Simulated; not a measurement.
# Ni2Mn4O8, r2SCAN: a self-consistent calculation at fixed positions

Program: an electronic-structure code (development build), plane waves with its own PAW datasets. The cell is a known structure type with other elements put in, at an estimated volume. It was generated, and needn't be a real material.

## Input

Lengths are in Å, energies in eV and positions fractional. Keys for the starting density, mixing and convergence are left out.

```yaml
crystal:
  lattice:
    - [2.79103068, 0.0, 0.0]
    - [1.39551484, -4.64471788, 0.0]
    - [0.0, 0.0, -9.4746801]
  atoms:
    - { symbol: Ni, position: [0.109, 0.782, 0.75] }
    - { symbol: Ni, position: [0.891, 0.218, 0.25] }
    - { symbol: Mn, position: [0.367, 0.266, 0.9293] }
    - { symbol: Mn, position: [0.633, 0.734, 0.4293] }
    - { symbol: Mn, position: [0.633, 0.734, 0.0707] }
    - { symbol: Mn, position: [0.367, 0.266, 0.5707] }
    - { symbol: O, position: [0.0, 0.0, 0.0] }
    - { symbol: O, position: [0.0, 0.0, 0.5] }
    - { symbol: O, position: [0.4629, 0.0742, 0.75] }
    - { symbol: O, position: [0.5371, 0.9258, 0.25] }
    - { symbol: O, position: [0.2676, 0.4648, 0.3866] }
    - { symbol: O, position: [0.7324, 0.5352, 0.8866] }
    - { symbol: O, position: [0.7324, 0.5352, 0.6134] }
    - { symbol: O, position: [0.2676, 0.4648, 0.1134] }
kpoints:
  mp_grid: { grid: [7, 4, 2], shift: [0.5, 0.0, 0.5] }
magnetization:
  spin_polarized: false
scf:
  occupations: { method: fermi_dirac }
  lower_state_search: "off"
hamiltonian:
  pseudopotentials: { kind: paw }
  xc: r2scan
basis:
  ecutwfc: 500
```

## Result

- Free energy: -31849.5172 eV per cell, -2274.9655 eV per atom (its zero depends on the PAW datasets)
- Energy extrapolated to zero smearing: -31849.1501 eV per cell
- Valence electrons: 144
- k-points at the start of the run: 15
- Spin: not polarised

Electrons near each atom are the smooth valence density's integral over a sphere (radii in Å: Ni 1.38, Mn 1.40, O 0.95). The spheres may overlap, only waves up to 11 Å⁻¹ are summed, and the values aren't ionic charges.

| Atom | Electrons |
|---|---|
| Ni 1 | 17.69 |
| Ni 2 | 17.69 |
| Mn 3 | 15.63 |
| Mn 4 | 15.63 |
| Mn 5 | 15.63 |
| Mn 6 | 15.63 |
| O 7 | 5.78 |
| O 8 | 5.78 |
| O 9 | 5.76 |
| O 10 | 5.76 |
| O 11 | 5.77 |
| O 12 | 5.77 |
| O 13 | 5.77 |
| O 14 | 5.77 |

Long-wave Fourier components of the smooth valence density, as its integral over the cell times exp(-iG·r), in electrons:

| h k l | d, Å | Re | Im |
|---|---|---|---|
| 0 0 2 | 4.737 | 3.29 | 0.00 |
| 0 1 0 | 4.645 | 0.66 | 0.00 |
| 0 1 1 | 4.170 | -7.63 | 0.00 |
| 0 1 -1 | 4.170 | 7.63 | 0.00 |
| 0 1 2 | 3.317 | -10.1 | 0.00 |
| 0 1 -2 | 3.317 | -10.1 | 0.00 |
| 1 0 0 | 2.673 | -7.35 | 0.00 |
| 1 1 0 | 2.673 | -7.35 | 0.00 |
| 0 1 3 | 2.612 | 54.4 | 0.00 |
| 0 1 -3 | 2.612 | -54.4 | 0.00 |
| 1 0 1 | 2.573 | 19.2 | 0.00 |
| 1 0 -1 | 2.573 | -19.2 | 0.00 |
| 1 1 1 | 2.573 | -19.2 | 0.00 |
| 1 1 -1 | 2.573 | 19.2 | 0.00 |

This state isn't known to be the ground state.
